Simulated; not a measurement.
# SrS, r2SCAN: a self-consistent calculation at fixed positions

Program: an electronic-structure code (development build), plane waves with its own PAW datasets. The cell is strained, with displaced atoms. It was generated, and needn't be a real material.

## Input

Lengths are in Å, energies in eV and positions fractional. Keys for the starting density, mixing and convergence are left out.

```yaml
crystal:
  lattice:
    - [0.00393, 2.961081, 2.970619]
    - [2.971446, 0.004904, 2.969645]
    - [2.968603, 2.957264, 0.007747]
  atoms:
    - { symbol: Sr, position: [0.991242, 0.010834, 0.012377] }
    - { symbol: S, position: [0.518868, 0.480457, 0.505437] }
kpoints:
  mp_grid: { grid: [5, 5, 5], shift: [0.0, 0.5, 0.0] }
magnetization:
  spin_polarized: false
scf:
  occupations: { method: fermi_dirac }
  lower_state_search: "off"
hamiltonian:
  pseudopotentials: { kind: paw }
  xc: r2scan
basis:
  ecutwfc: 500
```

## Result

- Free energy: -4465.8040 eV per cell, -2232.9020 eV per atom (its zero depends on the PAW datasets)
- Energy extrapolated to zero smearing: -4465.8040 eV per cell
- Valence electrons: 16
- k-points at the start of the run: 63
- Spin: not polarised

Electrons near each atom are the smooth valence density's integral over a sphere (radii in Å: Sr 1.40, S 1.32). The spheres may overlap, only waves up to 11 Å⁻¹ are summed, and the values aren't ionic charges.

| Atom | Electrons |
|---|---|
| Sr 1 | 8.06 |
| S 2 | 5.43 |

Long-wave Fourier components of the smooth valence density, as the integral over the cell of the density times exp(-iG·r), in electrons:

| h k l | d, Å | Re | Im |
|---|---|---|---|
| 1 1 1 | 3.429 | 1.99 | -0.39 |
| 1 0 0 | 3.422 | 2.03 | 0.70 |
| 0 1 0 | 3.421 | 2.02 | -0.78 |
| 0 0 1 | 3.417 | 2.00 | -0.30 |
| 0 1 1 | 2.968 | 7.22 | -0.41 |
| 1 1 0 | 2.966 | 7.27 | -0.05 |
| 1 0 1 | 2.957 | 7.20 | -0.52 |
| 1 2 1 | 2.100 | 3.52 | -0.32 |
| 2 1 1 | 2.097 | 3.52 | -0.23 |
| 1 0 -1 | 2.096 | 3.50 | 0.26 |
| 1 1 2 | 2.095 | 3.48 | -0.49 |
| 1 -1 0 | 2.094 | 3.47 | 0.09 |
| 0 1 -1 | 2.091 | 3.49 | 0.17 |
| 2 2 1 | 1.791 | 1.36 | -0.17 |

This state isn't known to be the ground state.
